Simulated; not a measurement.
# Mg4Pt4Eu4, r2SCAN: a self-consistent calculation at fixed positions

Program: an electronic-structure code (development build), plane waves with its own PAW datasets. The cell is a known structure type with other elements put in, at an estimated volume. It was generated, and needn't be a real material.

## Input

Lengths are in Å, energies in eV and positions fractional. Keys for the starting density, mixing and convergence are left out.

```yaml
crystal:
  lattice:
    - [7.582497, 0.0, 0.0]
    - [0.0, 4.428396, 0.0]
    - [0.0, 0.0, 8.713258]
  atoms:
    - { symbol: Mg, position: [0.1368, 0.25, 0.0623] }
    - { symbol: Mg, position: [0.3632, 0.75, 0.5623] }
    - { symbol: Mg, position: [0.6368, 0.25, 0.4377] }
    - { symbol: Mg, position: [0.8632, 0.75, 0.9377] }
    - { symbol: Pt, position: [0.2748, 0.25, 0.37819] }
    - { symbol: Pt, position: [0.2252, 0.75, 0.87819] }
    - { symbol: Pt, position: [0.7748, 0.25, 0.12181] }
    - { symbol: Pt, position: [0.7252, 0.75, 0.62181] }
    - { symbol: Eu, position: [0.0298, 0.25, 0.67711] }
    - { symbol: Eu, position: [0.4702, 0.75, 0.17711] }
    - { symbol: Eu, position: [0.5298, 0.25, 0.82289] }
    - { symbol: Eu, position: [0.9702, 0.75, 0.32289] }
kpoints:
  mp_grid: { grid: [3, 4, 2], shift: [0.5, 0.0, 0.0] }
magnetization:
  spin_polarized: false
scf:
  occupations: { method: gaussian, width: 0.0935 }
hamiltonian:
  pseudopotentials: { kind: paw }
  xc: r2scan
basis:
  ecutwfc: 500
```

## Result

- Free energy: -92954.1112 eV per cell, -7746.1759 eV per atom (its zero depends on the PAW datasets)
- Energy extrapolated to zero smearing: -92954.0512 eV per cell
- Valence electrons: 180
- k-points at the start of the run: 14 (the crystal's symmetry wasn't imposed)
- Spin: not polarised

Electrons near each atom are the smooth valence density's integral over a sphere (radii in Å: Mg 1.40, Pt 1.40, Eu 1.40). The spheres may overlap, only waves up to 11 Å⁻¹ are summed, and the values aren't ionic charges.

| Atom | Electrons |
|---|---|
| Mg 1 | 8.99 |
| Mg 2 | 8.99 |
| Mg 3 | 8.99 |
| Mg 4 | 8.99 |
| Pt 5 | 16.96 |
| Pt 6 | 16.96 |
| Pt 7 | 16.96 |
| Pt 8 | 16.96 |
| Eu 9 | 14.64 |
| Eu 10 | 14.64 |
| Eu 11 | 14.64 |
| Eu 12 | 14.64 |

Long-wave Fourier components of the smooth valence density, as its integral over the cell times exp(-iG·r), in electrons:

| h k l | d, Å | Re | Im |
|---|---|---|---|
| 1 0 1 | 5.720 | 4.00 | 0.00 |
| 1 0 -1 | 5.720 | 4.00 | 0.00 |
| 0 0 2 | 4.357 | -4.84 | 0.00 |
| 0 1 1 | 3.948 | -7.19 | 0.01 |
| 0 1 -1 | 3.948 | 7.19 | -0.01 |
| 2 0 0 | 3.791 | -12.0 | 0.00 |
| 1 0 2 | 3.777 | 28.2 | 0.00 |
| 1 0 -2 | 3.777 | -28.2 | 0.00 |
| 1 1 1 | 3.502 | 17.7 | -0.01 |
| 1 1 -1 | 3.502 | 17.7 | -0.01 |
| 1 -1 1 | 3.502 | -17.7 | -0.01 |
| 1 -1 -1 | 3.502 | -17.7 | -0.01 |
| 2 0 1 | 3.476 | 13.2 | 0.00 |
| 2 0 -1 | 3.476 | -13.2 | 0.00 |

This state isn't known to be the ground state.
